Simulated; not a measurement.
# Mn2O2Cl2, PBE: a self-consistent calculation at fixed positions

Program: an electronic-structure code (development build), plane waves with its own PAW datasets. The cell is a known structure type with other elements put in, then strained and with its atoms displaced. It was generated, and needn't be a real material.

## Input

Lengths are in Å, energies in eV and positions fractional. Keys for the starting density, mixing and convergence are left out.

```yaml
crystal:
  lattice:
    - [3.218993, -0.150636, -0.017575]
    - [-0.134341, 3.007725, -0.012837]
    - [-0.037542, -0.030748, 7.231997]
  atoms:
    - { symbol: Mn, position: [0.005819, 0.536603, 0.103567] }
    - { symbol: Mn, position: [0.504126, 0.970014, 0.881342] }
    - { symbol: O, position: [0.99484, 0.005001, 0.970196] }
    - { symbol: O, position: [0.471396, 0.49513, 0.016403] }
    - { symbol: Cl, position: [0.031114, 0.025762, 0.321002] }
    - { symbol: Cl, position: [0.508981, 0.474671, 0.663346] }
kpoints:
  mp_grid: { grid: [6, 6, 3], shift: [0.0, 0.5, 0.5] }
magnetization:
  spin_polarized: false
scf:
  occupations: { method: fermi_dirac }
  lower_state_search: "off"
hamiltonian:
  pseudopotentials: { kind: paw }
  xc: pbe
basis:
  ecutwfc: 420
```

## Result

- Free energy: -11088.6353 eV per cell, -1848.1059 eV per atom (its zero depends on the PAW datasets)
- Energy extrapolated to zero smearing: -11088.5573 eV per cell
- Valence electrons: 56
- k-points at the start of the run: 54
- Spin: not polarised

Electrons near each atom are the smooth valence density's integral over a sphere (radii in Å: Mn 1.40, O 0.95, Cl 1.28). The spheres may overlap, only waves up to 11 Å⁻¹ are summed, and the values aren't ionic charges.

| Atom | Electrons |
|---|---|
| Mn 1 | 17.43 |
| Mn 2 | 17.29 |
| O 3 | 6.12 |
| O 4 | 6.13 |
| Cl 5 | 6.42 |
| Cl 6 | 6.41 |

Long-wave Fourier components of the smooth valence density, as its integral over the cell times exp(-iG·r), in electrons:

| h k l | d, Å | Re | Im |
|---|---|---|---|
| 0 0 1 | 7.231 | 26.5 | 1.19 |
| 0 0 2 | 3.616 | 8.40 | 0.69 |
| 1 0 0 | 3.209 | 0.00 | -1.31 |
| 0 1 0 | 2.998 | 0.09 | 2.93 |
| 1 0 -1 | 2.945 | 2.25 | 17.3 |
| 1 0 1 | 2.921 | -0.34 | -18.3 |
| 0 1 -1 | 2.779 | -0.40 | -4.80 |
| 0 1 1 | 2.760 | -0.21 | 11.5 |
| 1 0 -2 | 2.414 | 1.48 | 11.2 |
| 0 0 3 | 2.410 | 2.65 | 0.30 |
| 1 0 2 | 2.387 | 0.89 | -11.9 |
| 0 1 -2 | 2.318 | -2.36 | -21.3 |
| 1 -1 0 | 2.298 | -5.53 | 0.44 |
| 0 1 2 | 2.297 | -1.80 | 22.8 |

This state isn't known to be the ground state.
